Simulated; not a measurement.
# Bi2Ni2O6, r2SCAN: a self-consistent calculation at fixed positions

Program: an electronic-structure code (development build), plane waves with its own PAW datasets. The cell is a known structure type with other elements put in, at an estimated volume. It was generated, and needn't be a real material.

## Input

Lengths are in Å, energies in eV and positions fractional. Keys for the starting density, mixing and convergence are left out.

```yaml
crystal:
  lattice:
    - [2.7475567, 4.75890684, 0.0]
    - [-2.7475567, 4.75890684, 0.0]
    - [-2.7475567, 1.58629866, 4.55789282]
  atoms:
    - { symbol: Bi, position: [0.0, 0.0, 0.0] }
    - { symbol: Bi, position: [0.5, 0.0, 0.5] }
    - { symbol: Ni, position: [0.22084, 0.55832, 0.66252] }
    - { symbol: Ni, position: [0.72084, 0.55832, 0.16252] }
    - { symbol: O, position: [0.40019, 0.66452, 0.85837] }
    - { symbol: O, position: [0.93529, 0.54182, 0.85837] }
    - { symbol: O, position: [0.52289, 0.07692, 0.85837] }
    - { symbol: O, position: [0.43529, 0.66452, 0.35837] }
    - { symbol: O, position: [0.02289, 0.54182, 0.35837] }
    - { symbol: O, position: [0.90019, 0.07692, 0.35837] }
kpoints:
  mp_grid: { grid: [4, 5, 4], shift: [0.5, 0.5, 0.5] }
magnetization:
  spin_polarized: true
  magnetic_field: -368.77
scf:
  occupations: { method: gaussian, width: 0.0217 }
hamiltonian:
  pseudopotentials: { kind: paw }
  xc: r2scan
basis:
  ecutwfc: 500
```

## Result

- Free energy: -39919.8054 eV per cell, -3991.9805 eV per atom (its zero depends on the PAW datasets)
- Energy extrapolated to zero smearing: -39919.8049 eV per cell
- Valence electrons: 102
- k-points at the start of the run: 40
- Spin: collinear
- Total spin moment of the cell: about -2.0 μB

Electrons near each atom are the smooth valence density's integral over a sphere (radii in Å: Bi 1.40, Ni 1.38, O 0.95). The spheres may overlap, only waves up to 11 Å⁻¹ are summed, and the values aren't ionic charges. The spin moments are the program's own, from other spheres that don't overlap.

| Atom | Electrons | Spin moment, μB |
|---|---|---|
| Bi 1 | 12.67 | 0.00 |
| Bi 2 | 12.67 | 0.00 |
| Ni 3 | 18.10 | -1.00 |
| Ni 4 | 18.10 | -1.00 |
| O 5 | 5.68 | 0.02 |
| O 6 | 5.68 | 0.02 |
| O 7 | 5.68 | 0.01 |
| O 8 | 5.68 | 0.01 |
| O 9 | 5.68 | 0.02 |
| O 10 | 5.68 | 0.01 |

Long-wave Fourier components of the smooth valence density, as the integral over the cell of the density times exp(-iG·r), in electrons:

| h k l | d, Å | Re | Im |
|---|---|---|---|
| 1 0 -1 | 3.906 | -14.1 | 17.2 |
| 0 1 0 | 3.906 | -14.1 | 17.2 |
| 1 1 1 | 3.906 | -14.1 | -17.2 |
| 0 1 2 | 2.776 | 29.2 | 11.3 |
| 1 0 1 | 2.776 | 29.2 | 11.3 |
| 1 1 -1 | 2.776 | 29.2 | -11.3 |
| 1 2 1 | 2.748 | 30.5 | 0.00 |
| 1 -1 -1 | 2.748 | 30.5 | 0.00 |
| 2 1 0 | 2.748 | 30.5 | 0.00 |
| 1 -1 -2 | 2.353 | 8.27 | 6.66 |
| 1 2 0 | 2.353 | 8.27 | 6.66 |
| 1 2 2 | 2.353 | -8.27 | 6.66 |
| 2 1 -1 | 2.353 | -8.27 | -6.66 |
| 1 -1 0 | 2.353 | -8.27 | 6.66 |

This state isn't known to be the ground state.
